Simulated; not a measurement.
# SrPt5, LDA: a self-consistent calculation at fixed positions

Program: an electronic-structure code (development build), plane waves with its own PAW datasets. The cell is a crystal's, with a point defect. It was generated, and needn't be a real material.

## Input

Lengths are in Å, energies in eV and positions fractional. Keys for the starting density, mixing and convergence are left out.

```yaml
crystal:
  lattice:
    - [5.478741, -0.07328, -0.11706]
    - [-2.802833, 4.787127, 0.017282]
    - [-0.094655, -0.038513, 4.357882]
  atoms:
    - { symbol: Sr, position: [0.471593, 0.989026, 0.472603] }
    - { symbol: Pt, position: [0.500117, 0.501792, 0.507135] }
    - { symbol: Pt, position: [0.008006, 0.500413, 0.503203] }
    - { symbol: Pt, position: [0.344678, 0.65847, 0.013734] }
    - { symbol: Pt, position: [0.660738, 0.310569, 0.007652] }
    - { symbol: Pt, position: [0.991533, 0.994903, 0.951703] }
kpoints:
  mp_grid: { grid: [4, 4, 4], shift: [0.5, 0.0, 0.5] }
magnetization:
  spin_polarized: false
scf:
  occupations: { method: fermi_dirac }
  lower_state_search: "off"
hamiltonian:
  pseudopotentials: { kind: paw }
  xc: lda
basis:
  ecutwfc: 420
```

## Result

- Free energy: -64666.1145 eV per cell, -10777.6857 eV per atom (its zero depends on the PAW datasets)
- Energy extrapolated to zero smearing: -64666.0260 eV per cell
- Valence electrons: 100
- k-points at the start of the run: 32
- Spin: not polarised

Electrons near each atom are the smooth valence density's integral over a sphere (radii in Å: Sr 1.40, Pt 1.40). The spheres may overlap, only waves up to 11 Å⁻¹ are summed, and the values aren't ionic charges.

| Atom | Electrons |
|---|---|
| Sr 1 | 8.72 |
| Pt 2 | 17.05 |
| Pt 3 | 17.08 |
| Pt 4 | 17.05 |
| Pt 5 | 16.99 |
| Pt 6 | 16.55 |

Long-wave Fourier components of the smooth valence density, as its integral over the cell times exp(-iG·r), in electrons:

| h k l | d, Å | Re | Im |
|---|---|---|---|
| 1 -1 0 | 4.799 | -6.71 | 2.02 |
| 0 1 0 | 4.749 | -20.7 | -0.14 |
| 1 0 0 | 4.687 | -8.22 | -0.92 |
| 0 0 1 | 4.354 | 6.71 | 2.05 |
| 1 -1 -1 | 3.272 | 4.46 | -4.00 |
| 1 0 -1 | 3.266 | 4.03 | -2.60 |
| 0 1 -1 | 3.239 | 18.4 | -3.82 |
| 0 1 1 | 3.180 | 18.6 | 1.36 |
| 1 -1 1 | 3.180 | 4.87 | 6.60 |
| 1 0 1 | 3.119 | 2.50 | 6.96 |
| 1 -2 0 | 2.773 | 25.4 | -5.13 |
| 2 -1 0 | 2.737 | 13.7 | 0.23 |
| 1 1 0 | 2.708 | 25.2 | 1.83 |
| 2 -2 0 | 2.400 | 20.2 | 2.48 |

This state isn't known to be the ground state.
